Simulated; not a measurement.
# CsHgBr3, PBE with spin-orbit coupling: a self-consistent calculation at fixed positions

Program: an electronic-structure code (development build), plane waves with its own PAW datasets. The cell is strained, with displaced atoms. It was generated, and needn't be a real material.

## Input

Lengths are in Å, energies in eV and positions fractional. Keys for the starting density, mixing and convergence are left out.

```yaml
crystal:
  lattice:
    - [5.584536, -0.050699, 0.037353]
    - [-0.050699, 5.78093, 0.031901]
    - [0.037353, 0.031901, 5.850945]
  atoms:
    - { symbol: Cs, position: [0.990895, 0.026546, 0.004688] }
    - { symbol: Hg, position: [0.508599, 0.484842, 0.510059] }
    - { symbol: Br, position: [0.993839, 0.478951, 0.500088] }
    - { symbol: Br, position: [0.49561, 0.006134, 0.47885] }
    - { symbol: Br, position: [0.507167, 0.518184, 0.986112] }
kpoints:
  mp_grid: { grid: [3, 3, 3], shift: [0.0, 0.0, 0.5] }
magnetization:
  noncollinear: true
  spin_orbit: true
scf:
  occupations: { method: fermi_dirac }
hamiltonian:
  pseudopotentials: { kind: paw_fr }
  xc: pbe
basis:
  ecutwfc: 420
```

## Result

- Free energy: -27884.6478 eV per cell, -5576.9296 eV per atom (its zero depends on the PAW datasets)
- Energy extrapolated to zero smearing: -27884.6288 eV per cell
- Valence electrons: 50
- k-points at the start of the run: 14
- Spin: spinor wavefunctions, with every site's spin moment under 0.01 μB

Electrons near each atom are the smooth valence density's integral over a sphere (radii in Å: Cs 1.40, Hg 1.40, Br 1.40). The spheres may overlap, only waves up to 11 Å⁻¹ are summed, and the values aren't ionic charges.

| Atom | Electrons |
|---|---|
| Cs 1 | 6.67 |
| Hg 2 | 18.40 |
| Br 3 | 6.03 |
| Br 4 | 6.02 |
| Br 5 | 6.02 |

Long-wave Fourier components of the smooth valence density, as its integral over the cell times exp(-iG·r), in electrons:

| h k l | d, Å | Re | Im |
|---|---|---|---|
| 0 0 1 | 5.850 | -16.4 | 0.65 |
| 0 1 0 | 5.780 | -16.4 | -3.02 |
| 1 0 0 | 5.583 | -16.3 | 1.59 |
| 0 1 1 | 4.135 | 15.4 | -0.18 |
| 0 1 -1 | 4.089 | 15.3 | 3.97 |
| 1 0 1 | 4.066 | 15.3 | -1.30 |
| 1 -1 0 | 4.052 | 15.2 | -0.78 |
| 1 0 -1 | 4.013 | 15.3 | 0.50 |
| 1 1 0 | 3.980 | 15.3 | -1.25 |
| 1 -1 1 | 3.334 | 0.50 | 4.45 |
| 1 -1 -1 | 3.329 | 0.29 | 1.46 |
| 1 1 1 | 3.317 | 0.22 | 0.55 |
| 1 1 -1 | 3.265 | 0.00 | -2.39 |
| 0 0 2 | 2.925 | 22.9 | -0.52 |

This state isn't known to be the ground state.
